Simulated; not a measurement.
# In2Li4Au2, a composed functional: a self-consistent calculation at fixed positions

Program: an electronic-structure code (development build), plane waves with its own PAW datasets. The cell is strained, with displaced atoms. It was generated, and needn't be a real material.

## Input

Lengths are in Å, energies in eV and positions fractional. Keys for the starting density, mixing and convergence are left out.

```yaml
crystal:
  lattice:
    - [-3.325626, 6.698641, 3.368572]
    - [3.223982, -0.027454, 3.321836]
    - [3.22901, 3.317254, -0.032482]
  atoms:
    - { symbol: In, position: [0.008937, 0.995258, 0.006996] }
    - { symbol: In, position: [0.506668, 0.504879, 0.005505] }
    - { symbol: Li, position: [0.134822, 0.372739, 0.231863] }
    - { symbol: Li, position: [0.639897, 0.88328, 0.242968] }
    - { symbol: Au, position: [0.375925, 0.117672, 0.765056] }
    - { symbol: Au, position: [0.870467, 0.623052, 0.754776] }
    - { symbol: Li, position: [0.248722, 0.75105, 0.497867] }
    - { symbol: Li, position: [0.750197, 0.249379, 0.513013] }
kpoints:
  mp_grid: { grid: [3, 5, 5], shift: [0.0, 0.5, 0.5] }
magnetization:
  spin_polarized: false
scf:
  occupations: { method: fermi_dirac, width: 0.0102 }
  lower_state_search: "off"
hamiltonian:
  pseudopotentials: { kind: paw }
  xc: { exchange: r2scan, correlation: pbe }
basis:
  ecutwfc: 500
```

## Result

- Free energy: -38370.5864 eV per cell, -4796.3233 eV per atom (its zero depends on the PAW datasets)
- Energy extrapolated to zero smearing: -38370.5861 eV per cell
- Valence electrons: 76
- k-points at the start of the run: 38
- Spin: not polarised

Electrons near each atom are the smooth valence density's integral over a sphere (radii in Å: In 1.40, Li 1.40, Au 1.40). The spheres may overlap, only waves up to 11 Å⁻¹ are summed, and the values aren't ionic charges.

| Atom | Electrons |
|---|---|
| In 1 | 11.47 |
| In 2 | 11.47 |
| Li 3 | 2.62 |
| Li 4 | 2.61 |
| Au 5 | 17.85 |
| Au 6 | 17.85 |
| Li 7 | 2.63 |
| Li 8 | 2.64 |

Long-wave Fourier components of the smooth valence density, as its integral over the cell times exp(-iG·r), in electrons:

| h k l | d, Å | Re | Im |
|---|---|---|---|
| 1 0 0 | 7.723 | -0.35 | 0.31 |
| 0 1 0 | 4.017 | 0.46 | 0.81 |
| 1 0 1 | 4.013 | -1.15 | -1.33 |
| 0 1 1 | 3.908 | 0.31 | -0.08 |
| 2 0 0 | 3.862 | 12.6 | 22.2 |
| 0 0 1 | 3.833 | 16.0 | 23.3 |
| 1 -1 0 | 3.825 | 13.6 | -24.8 |
| 1 1 1 | 3.783 | 13.2 | -25.2 |
| 1 1 0 | 3.349 | -9.08 | -1.47 |
| 2 0 1 | 3.340 | -9.15 | -1.06 |
| 1 -1 -1 | 3.251 | -8.83 | -0.59 |
| 1 0 -1 | 3.049 | -0.03 | -0.37 |
| 2 1 1 | 3.045 | 0.44 | 1.29 |
| 2 -1 0 | 3.039 | 0.76 | 0.18 |

This state isn't known to be the ground state.
